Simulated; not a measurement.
# DyCl2, r2SCAN +U with spin-orbit coupling: a self-consistent calculation at fixed positions

Program: an electronic-structure code (development build), plane waves with its own PAW datasets. The cell is a known structure type with other elements put in, at an estimated volume, with no exact symmetry. It was generated, and needn't be a real material.

## Input

Lengths are in Å, energies in eV and positions fractional. Keys for the starting density, mixing and convergence are left out.

```yaml
crystal:
  lattice:
    - [0.0, 3.38909415, 3.38909415]
    - [3.38909415, 0.0, 3.38909415]
    - [3.38909415, 3.38909415, 0.0]
  atoms:
    - { symbol: Dy, position: [0.009196391, 0.990109875, 0.996259907] }
    - { symbol: Cl, position: [0.252538771, 0.251267317, 0.245775218] }
    - { symbol: Cl, position: [0.750472699, 0.750409871, 0.754335021] }
kpoints:
  mp_grid: { grid: [5, 5, 5], shift: [0.0, 0.0, 0.0] }
magnetization:
  noncollinear: true
  spin_orbit: true
scf:
  occupations: { method: fermi_dirac }
hamiltonian:
  pseudopotentials: { kind: paw_fr }
  xc: r2scan
  hubbard:
    projectors: all-electron-ortho-atomic
    sites: [{ species: Dy, l: f, u_eff: 2.05 }]
basis:
  ecutwfc: 500
```

## Result

- Free energy: -12767.0282 eV per cell, -4255.6761 eV per atom (its zero depends on the PAW datasets)
- Energy extrapolated to zero smearing: -12767.0271 eV per cell
- Valence electrons: 34
- k-points at the start of the run: 63
- Spin: spinor wavefunctions, with every site's spin moment under 0.01 μB

Electrons near each atom are the smooth valence density's integral over a sphere (radii in Å: Dy 1.40, Cl 1.28). The spheres may overlap, only waves up to 11 Å⁻¹ are summed, and the values aren't ionic charges.

| Atom | Electrons |
|---|---|
| Dy 1 | 17.86 |
| Cl 2 | 6.29 |
| Cl 3 | 6.29 |

Eigenvalues of the Hubbard occupation matrices (spin and orbital together):

- Dy 1 4f: 0.00 0.00 0.01 0.01 0.99 0.99 0.99 0.99 1.00 1.00 1.00 1.00 1.00 1.00

Long-wave Fourier components of the smooth valence density, as the integral over the cell of the density times exp(-iG·r), in electrons:

| h k l | d, Å | Re | Im |
|---|---|---|---|
| 0 0 1 | 3.913 | 15.1 | 0.35 |
| 0 1 0 | 3.913 | 14.8 | 0.92 |
| 1 0 0 | 3.913 | 14.8 | -0.86 |
| 1 1 1 | 3.913 | 14.7 | 0.42 |
| 0 1 1 | 3.389 | 5.46 | 1.24 |
| 1 0 1 | 3.389 | 5.51 | -0.40 |
| 1 1 0 | 3.389 | 5.51 | 0.18 |
| 0 1 -1 | 2.397 | 15.4 | 0.39 |
| 1 0 -1 | 2.397 | 15.4 | -0.92 |
| 1 1 2 | 2.397 | 15.4 | 0.48 |
| 1 2 1 | 2.397 | 15.4 | 0.87 |
| 1 -1 0 | 2.397 | 15.4 | -1.30 |
| 2 1 1 | 2.397 | 15.4 | -0.44 |
| 1 1 -1 | 2.044 | 8.97 | -0.17 |

A later search on this cell and these settings reached a state 1510 meV per atom lower, so the state above isn't the ground state. An open f shell has many self-consistent states, and a run often ends in a higher one.
